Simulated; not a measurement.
# VRu, LDA with spin-orbit coupling: a self-consistent calculation at fixed positions

Program: an electronic-structure code (development build), plane waves with its own PAW datasets. The cell matches entry 1527761 of the Crystallography Open Database, at 0.995 times its volume per atom.

## Input

Lengths are in Å, energies in eV and positions fractional. Keys for the starting density, mixing and convergence are left out.

```yaml
crystal:
  lattice:
    - [2.98500751, 0.0, 0.0]
    - [0.0, 2.98500751, 0.0]
    - [0.0, 0.0, 2.98500751]
  atoms:
    - { symbol: V, position: [0.5, 0.5, 0.5], spin: 2, spin_axis: [0.0, 0.0, 1.0] }
    - { symbol: Ru, position: [0.0, 0.0, 0.0], spin: 2, spin_axis: [0.0, 0.0, 1.0] }
kpoints:
  mp_grid: { grid: [6, 6, 6], shift: [0.5, 0.5, 0.5] }
magnetization:
  noncollinear: true
  spin_orbit: true
scf:
  occupations: { method: gaussian, width: 0.233 }
hamiltonian:
  pseudopotentials: { kind: paw_fr }
  xc: lda
basis:
  ecutwfc: 420
```

## Result

- Free energy: -8620.7630 eV per cell, -4310.3815 eV per atom (its zero depends on the PAW datasets)
- Energy extrapolated to zero smearing: -8620.7192 eV per cell
- Valence electrons: 29
- k-points at the start of the run: 18
- Spin: spinor wavefunctions, with every site's spin moment under 0.01 μB

Electrons near each atom are the smooth valence density's integral over a sphere (radii in Å: V 1.40, Ru 1.40). The spheres may overlap, only waves up to 11 Å⁻¹ are summed, and the values aren't ionic charges.

| Atom | Electrons |
|---|---|
| V 1 | 12.63 |
| Ru 2 | 15.42 |

Long-wave Fourier components of the smooth valence density, as its integral over the cell times exp(-iG·r), in electrons:

| h k l | d, Å | Re | Im |
|---|---|---|---|
| 0 0 1 | 2.985 | 1.29 | 0.00 |
| 0 1 0 | 2.985 | 1.29 | 0.00 |
| 1 0 0 | 2.985 | 1.29 | 0.00 |
| 0 1 1 | 2.111 | 12.2 | 0.00 |
| 0 1 -1 | 2.111 | 12.2 | 0.00 |
| 1 0 1 | 2.111 | 12.2 | 0.00 |
| 1 0 -1 | 2.111 | 12.2 | 0.00 |
| 1 1 0 | 2.111 | 12.2 | 0.00 |
| 1 -1 0 | 2.111 | 12.2 | 0.00 |
| 1 1 1 | 1.723 | -0.34 | 0.00 |
| 1 1 -1 | 1.723 | -0.34 | 0.00 |
| 1 -1 1 | 1.723 | -0.34 | 0.00 |
| 1 -1 -1 | 1.723 | -0.34 | 0.00 |
| 0 0 2 | 1.492 | 6.67 | 0.00 |

This state isn't known to be the ground state.
